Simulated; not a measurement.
# Rh2Pb2Ba2, HSE06: a self-consistent calculation at fixed positions

Program: an electronic-structure code (development build), plane waves with its own PAW datasets. The cell is a known structure type with other elements put in, then strained and with its atoms displaced. It was generated, and needn't be a real material.

## Input

Lengths are in Å, energies in eV and positions fractional. Keys for the starting density, mixing and convergence are left out.

```yaml
crystal:
  lattice:
    - [4.546891, 0.030809, -0.064717]
    - [-2.246764, 4.245169, 0.10542]
    - [-0.131051, 0.170837, 9.63081]
  atoms:
    - { symbol: Rh, position: [0.362606, 0.715207, 0.757559], spin: 1.0 }
    - { symbol: Rh, position: [0.673814, 0.367493, 0.241604], spin: 1.0 }
    - { symbol: Pb, position: [0.292814, 0.691372, 0.250472] }
    - { symbol: Pb, position: [0.649615, 0.366756, 0.746873] }
    - { symbol: Ba, position: [0.965693, 0.974978, 0.980145] }
    - { symbol: Ba, position: [0.967385, 0.955589, 0.496555] }
kpoints:
  mp_grid: { grid: [3, 3, 1], shift: [0, 0, 0] }
magnetization:
  spin_polarized: true
scf:
  occupations: { method: fermi_dirac }
hamiltonian:
  pseudopotentials: { kind: paw }
  xc: hse06
basis:
  ecutwfc: 420
```

## Result

The hybrid ran on the mesh above. Its free energy and density were then corrected to a 5×4×2 mesh, by adding the change that a PBE run showed between the two meshes.

- Free energy: -48540.1356 eV per cell, -8090.0226 eV per atom (its zero depends on the PAW datasets)
- Valence electrons: 82
- k-points at the start of the run: 5
- Spin: collinear, with every site's spin moment under 0.01 μB

Electrons near each atom are the smooth valence density's integral over a sphere (radii in Å: Rh 1.40, Pb 1.40, Ba 1.40). The spheres may overlap, only waves up to 11 Å⁻¹ are summed, and the values aren't ionic charges.

| Atom | Electrons |
|---|---|
| Rh 1 | 16.25 |
| Rh 2 | 16.21 |
| Pb 3 | 12.16 |
| Pb 4 | 12.17 |
| Ba 5 | 7.36 |
| Ba 6 | 7.35 |

Long-wave Fourier components of the smooth valence density, as its integral over the cell times exp(-iG·r), in electrons:

| h k l | d, Å | Re | Im |
|---|---|---|---|
| 0 0 1 | 9.624 | 1.28 | 0.91 |
| 0 0 2 | 4.812 | -37.5 | 1.32 |
| 0 1 0 | 4.258 | -11.5 | 7.51 |
| 1 0 0 | 4.033 | -12.6 | 2.43 |
| 1 -1 0 | 3.987 | -11.7 | -5.52 |
| 0 1 1 | 3.946 | -6.81 | 3.13 |
| 0 1 -1 | 3.844 | 6.08 | -3.86 |
| 1 -1 -1 | 3.738 | 7.11 | -2.08 |
| 1 0 -1 | 3.731 | -5.18 | 4.95 |
| 1 0 1 | 3.709 | 3.96 | -4.83 |
| 1 -1 1 | 3.631 | -8.12 | 3.27 |
| 0 1 2 | 3.246 | 23.5 | -0.76 |
| 0 0 3 | 3.208 | -3.07 | 1.15 |
| 0 1 -2 | 3.135 | 27.3 | -4.40 |

This state isn't known to be the ground state.
